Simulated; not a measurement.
# NbTl, HSE06: a self-consistent calculation at fixed positions

Program: an electronic-structure code (development build), plane waves with its own PAW datasets. The cell is a known structure type with other elements put in, then strained and with its atoms displaced. It was generated, and needn't be a real material.

## Input

Lengths are in Å, energies in eV and positions fractional. Keys for the starting density, mixing and convergence are left out.

```yaml
crystal:
  lattice:
    - [-0.027342, 2.834547, 2.795157]
    - [2.844591, -0.037247, 2.805062]
    - [2.825167, 2.825029, -0.017823]
  atoms:
    - { symbol: Nb, position: [0.020846, 0.013578, 0.982621], spin: 1.0 }
    - { symbol: Tl, position: [0.525247, 0.504951, 0.47956], spin: 0.0 }
kpoints:
  mp_grid: { grid: [6, 6, 6], shift: [0, 0, 0] }
magnetization:
  spin_polarized: true
scf:
  occupations: { method: fermi_dirac }
hamiltonian:
  pseudopotentials: { kind: paw }
  xc: hse06
basis:
  ecutwfc: 420
```

## Result

- Free energy: -16000.1643 eV per cell, -8000.0822 eV per atom (its zero depends on the PAW datasets)
- Energy extrapolated to zero smearing: -16000.1525 eV per cell
- Valence electrons: 26
- k-points at the start of the run: 112
- Spin: collinear, with every site's spin moment under 0.01 μB

Electrons near each atom are the smooth valence density's integral over a sphere (radii in Å: Nb 1.40, Tl 1.40). The spheres may overlap, only waves up to 11 Å⁻¹ are summed, and the values aren't ionic charges.

| Atom | Electrons |
|---|---|
| Nb 1 | 11.10 |
| Tl 2 | 11.65 |

Long-wave Fourier components of the smooth valence density, as its integral over the cell times exp(-iG·r), in electrons:

| h k l | d, Å | Re | Im |
|---|---|---|---|
| 0 1 0 | 3.299 | -0.28 | -0.39 |
| 1 0 0 | 3.284 | -0.23 | 0.24 |
| 0 0 1 | 3.270 | -0.24 | -0.17 |
| 1 1 1 | 3.242 | -0.29 | -0.32 |
| 0 1 1 | 2.848 | 12.7 | 0.78 |
| 1 0 1 | 2.848 | 12.7 | -0.33 |
| 1 1 0 | 2.809 | 12.2 | -2.52 |
| 1 -1 0 | 2.031 | 7.68 | -0.67 |
| 0 1 -1 | 2.010 | 7.44 | -1.33 |
| 1 0 -1 | 2.003 | 7.25 | -1.96 |
| 1 1 2 | 1.998 | 7.49 | 0.26 |
| 1 2 1 | 1.997 | 7.39 | -1.06 |
| 2 1 1 | 1.990 | 7.23 | -1.69 |
| 1 -1 1 | 1.727 | 0.01 | 0.18 |

This state isn't known to be the ground state.
